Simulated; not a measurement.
# O8Mo2Cu2HgSnRu2, PBE: a self-consistent calculation at fixed positions

Program: an electronic-structure code (development build), plane waves with its own PAW datasets. The cell is a stack of two films. It was generated, and needn't be a real material.

## Input

Lengths are in Å, energies in eV and positions fractional. Keys for the starting density, mixing and convergence are left out.

```yaml
crystal:
  lattice:
    - [6.192713, 0.012864, -0.028392]
    - [-0.357876, 4.631455, -0.031875]
    - [-0.036635, -0.057767, 7.997378]
  atoms:
    - { symbol: O, position: [0.703538, 0.713309, 0.038928] }
    - { symbol: O, position: [0.955044, 0.088172, 0.525453] }
    - { symbol: Mo, position: [0.662151, 0.946052, 0.431307] }
    - { symbol: Mo, position: [0.990343, 0.87364, 0.138799] }
    - { symbol: O, position: [0.734704, 0.127207, 0.255449] }
    - { symbol: O, position: [0.927552, 0.689222, 0.313298] }
    - { symbol: Cu, position: [0.183316, 0.380935, 0.417099] }
    - { symbol: Cu, position: [0.484827, 0.436629, 0.145407] }
    - { symbol: O, position: [0.483756, 0.139071, 0.52671] }
    - { symbol: O, position: [0.174036, 0.6747, 0.033536] }
    - { symbol: O, position: [0.453845, 0.636048, 0.343601] }
    - { symbol: O, position: [0.211242, 0.181514, 0.221328] }
    - { symbol: Hg, position: [0.283366, 0.318655, 0.788715] }
    - { symbol: Sn, position: [0.776211, 0.325471, 0.788963] }
    - { symbol: Ru, position: [0.524671, 0.831695, 0.784962] }
    - { symbol: Ru, position: [0.032649, 0.827183, 0.785531] }
kpoints:
  mp_grid: { grid: [3, 4, 3], shift: [0.0, 0.0, 0.0] }
magnetization:
  spin_polarized: false
scf:
  occupations: { method: fermi_dirac }
  lower_state_search: "off"
hamiltonian:
  pseudopotentials: { kind: paw }
  xc: pbe
basis:
  ecutwfc: 420
```

## Result

- Free energy: -59286.3795 eV per cell, -3705.3987 eV per atom (its zero depends on the PAW datasets)
- Energy extrapolated to zero smearing: -59286.2273 eV per cell
- Valence electrons: 180
- k-points at the start of the run: 19
- Spin: not polarised

Electrons near each atom are the smooth valence density's integral over a sphere (radii in Å: O 0.95, Mo 1.40, Cu 1.40, Hg 1.40, Sn 1.40, Ru 1.40). The spheres may overlap, only waves up to 11 Å⁻¹ are summed, and the values aren't ionic charges.

| Atom | Electrons |
|---|---|
| O 1 | 5.58 |
| O 2 | 5.58 |
| Mo 3 | 14.27 |
| Mo 4 | 14.03 |
| O 5 | 5.82 |
| O 6 | 5.82 |
| Cu 7 | 18.70 |
| Cu 8 | 18.73 |
| O 9 | 5.82 |
| O 10 | 5.72 |
| O 11 | 5.67 |
| O 12 | 5.67 |
| Hg 13 | 18.69 |
| Sn 14 | 12.18 |
| Ru 15 | 14.86 |
| Ru 16 | 14.89 |

Long-wave Fourier components of the smooth valence density, as its integral over the cell times exp(-iG·r), in electrons:

| h k l | d, Å | Re | Im |
|---|---|---|---|
| 0 0 1 | 7.997 | 1.30 | -1.40 |
| 1 0 0 | 6.175 | -5.43 | -10.9 |
| 1 0 -1 | 4.912 | -4.59 | 0.09 |
| 1 0 1 | 4.863 | -0.21 | 2.71 |
| 0 1 0 | 4.632 | -5.23 | -5.45 |
| 0 1 -1 | 4.033 | -11.2 | 7.23 |
| 0 0 2 | 3.998 | -31.8 | 17.3 |
| 0 1 1 | 3.983 | -10.5 | 27.5 |
| 1 -1 0 | 3.846 | 33.6 | 14.8 |
| 1 1 0 | 3.579 | -5.84 | 33.2 |
| 1 -1 1 | 3.474 | 14.7 | -44.1 |
| 1 -1 -1 | 3.459 | 6.44 | -9.90 |
| 1 0 -2 | 3.372 | -3.66 | -4.11 |
| 1 0 2 | 3.341 | 9.33 | 8.07 |

This state isn't known to be the ground state.
